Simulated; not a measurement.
# SnAuCd2Se4, RPBE: a self-consistent calculation at fixed positions

Program: an electronic-structure code (development build), plane waves with its own PAW datasets. The cell is a known structure type with other elements put in, at an estimated volume, with no exact symmetry. It was generated, and needn't be a real material.

## Input

Lengths are in Å, energies in eV and positions fractional. Keys for the starting density, mixing and convergence are left out.

```yaml
crystal:
  lattice:
    - [-3.61479372, 3.75469313, 3.27129564]
    - [3.77532979, -3.89230036, 3.61741781]
    - [3.70486563, 3.98237126, -3.4310472]
  atoms:
    - { symbol: Sn, position: [0.500295, 0.492779, 0.006262] }
    - { symbol: Au, position: [0.002216, 0.002292, 0.998365] }
    - { symbol: Cd, position: [0.493737, 0.999978, 0.480443] }
    - { symbol: Cd, position: [0.000617, 0.511451, 0.511994] }
    - { symbol: Se, position: [0.561337, 0.550633, 0.643612] }
    - { symbol: Se, position: [0.425729, 0.086519, 0.985915] }
    - { symbol: Se, position: [0.898292, 0.894194, 0.329685] }
    - { symbol: Se, position: [0.106519, 0.418208, 0.016751] }
kpoints:
  mp_grid: { grid: [4, 4, 4], shift: [0.0, 0.0, 0.0] }
magnetization:
  spin_polarized: false
scf:
  occupations: { method: cold, width: 0.1064 }
  lower_state_search: "off"
hamiltonian:
  pseudopotentials: { kind: paw }
  xc: rpbe
basis:
  ecutwfc: 420
```

## Result

- Free energy: -57621.4099 eV per cell, -7202.6762 eV per atom (its zero depends on the PAW datasets)
- Energy extrapolated to zero smearing: -57621.4078 eV per cell
- Valence electrons: 137
- k-points at the start of the run: 36
- Spin: not polarised

Electrons near each atom are the smooth valence density's integral over a sphere (radii in Å: Sn 1.40, Au 1.40, Cd 1.40, Se 1.40). The spheres may overlap, only waves up to 11 Å⁻¹ are summed, and the values aren't ionic charges.

| Atom | Electrons |
|---|---|
| Sn 1 | 12.61 |
| Au 2 | 17.96 |
| Cd 3 | 18.48 |
| Cd 4 | 18.49 |
| Se 5 | 14.96 |
| Se 6 | 15.11 |
| Se 7 | 15.07 |
| Se 8 | 15.22 |

Long-wave Fourier components of the smooth valence density, as its integral over the cell times exp(-iG·r), in electrons:

| h k l | d, Å | Re | Im |
|---|---|---|---|
| 0 0 1 | 5.441 | 5.57 | -2.63 |
| 1 -1 0 | 5.306 | 8.11 | -2.56 |
| 0 1 -1 | 5.248 | 3.68 | -2.32 |
| 0 1 0 | 5.189 | 2.35 | -0.61 |
| 1 0 0 | 5.036 | 1.58 | -2.28 |
| 1 0 -1 | 4.941 | 3.03 | -3.31 |
| 1 -1 1 | 3.865 | 31.9 | 2.06 |
| 1 -1 -1 | 3.736 | 26.3 | 3.55 |
| 1 1 -1 | 3.439 | 4.48 | -3.49 |
| 1 -2 1 | 3.120 | 0.40 | -30.1 |
| 0 1 -2 | 3.115 | 3.54 | -42.8 |
| 1 0 1 | 3.079 | 6.69 | -31.5 |
| 0 1 1 | 3.078 | 9.04 | -34.3 |
| 1 -2 0 | 3.073 | -0.13 | -29.5 |

This state isn't known to be the ground state.
